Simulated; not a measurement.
# Bi2O9PbNb2, PBE: a self-consistent calculation at fixed positions

Program: an electronic-structure code (development build), plane waves with its own PAW datasets. The cell is strained, with displaced atoms. It was generated, and needn't be a real material.

## Input

Lengths are in Å, energies in eV and positions fractional. Keys for the starting density, mixing and convergence are left out.

```yaml
crystal:
  lattice:
    - [-2.829785, 2.769777, 0.148625]
    - [2.224123, 0.085061, 12.21016]
    - [2.897881, 2.837737, -0.126604]
  atoms:
    - { symbol: Bi, position: [0.223949, 0.40287, 0.801859] }
    - { symbol: Bi, position: [0.795197, 0.598363, 0.184838] }
    - { symbol: O, position: [0.2378, 0.501399, 0.251209] }
    - { symbol: O, position: [0.473322, 0.996292, 0.496829] }
    - { symbol: Pb, position: [0.991245, 0.004912, 0.987135] }
    - { symbol: O, position: [0.088298, 0.175159, 0.402606] }
    - { symbol: O, position: [0.414181, 0.824529, 0.102404] }
    - { symbol: Nb, position: [0.398362, 0.822584, 0.590066] }
    - { symbol: Nb, position: [0.588384, 0.182237, 0.424219] }
    - { symbol: O, position: [0.313398, 0.653037, 0.665852] }
    - { symbol: O, position: [0.691769, 0.354006, 0.343865] }
    - { symbol: O, position: [0.901679, 0.829742, 0.574586] }
    - { symbol: O, position: [0.590304, 0.177996, 0.919941] }
    - { symbol: O, position: [0.760787, 0.505856, 0.74369] }
kpoints:
  mp_grid: { grid: [5, 2, 5], shift: [0.0, 0.0, 0.0] }
magnetization:
  spin_polarized: false
scf:
  occupations: { method: fermi_dirac }
  lower_state_search: "off"
hamiltonian:
  pseudopotentials: { kind: paw }
  xc: pbe
basis:
  ecutwfc: 420
```

## Result

- Free energy: -50913.5167 eV per cell, -3636.6798 eV per atom (its zero depends on the PAW datasets)
- Energy extrapolated to zero smearing: -50913.5091 eV per cell
- Valence electrons: 124
- k-points at the start of the run: 26
- Spin: not polarised

Electrons near each atom are the smooth valence density's integral over a sphere (radii in Å: Bi 1.40, O 0.95, Pb 1.40, Nb 1.40). The spheres may overlap, only waves up to 11 Å⁻¹ are summed, and the values aren't ionic charges.

| Atom | Electrons |
|---|---|
| Bi 1 | 12.54 |
| Bi 2 | 12.59 |
| O 3 | 5.64 |
| O 4 | 5.61 |
| Pb 5 | 11.72 |
| O 6 | 5.73 |
| O 7 | 5.69 |
| Nb 8 | 11.70 |
| Nb 9 | 11.60 |
| O 10 | 5.53 |
| O 11 | 5.51 |
| O 12 | 5.73 |
| O 13 | 5.69 |
| O 14 | 5.63 |

Long-wave Fourier components of the smooth valence density, as its integral over the cell times exp(-iG·r), in electrons:

| h k l | d, Å | Re | Im |
|---|---|---|---|
| 0 1 0 | 12.302 | -1.66 | 0.00 |
| 0 2 0 | 6.151 | 6.58 | -0.15 |
| 0 3 0 | 4.101 | -17.4 | 0.95 |
| 0 0 1 | 4.036 | -9.33 | 0.54 |
| 0 1 1 | 3.955 | -8.47 | 0.25 |
| 1 0 0 | 3.947 | -8.61 | -0.75 |
| 1 -1 0 | 3.854 | -8.45 | -0.73 |
| 0 1 -1 | 3.726 | -0.78 | -0.31 |
| 1 1 0 | 3.670 | 1.27 | -0.19 |
| 0 2 1 | 3.542 | 1.85 | -1.45 |
| 1 -2 0 | 3.458 | 0.82 | 1.55 |
| 0 2 -1 | 3.229 | 26.3 | -3.13 |
| 1 2 0 | 3.201 | 27.1 | -1.88 |
| 0 4 0 | 3.076 | -7.10 | -0.06 |

This state isn't known to be the ground state.
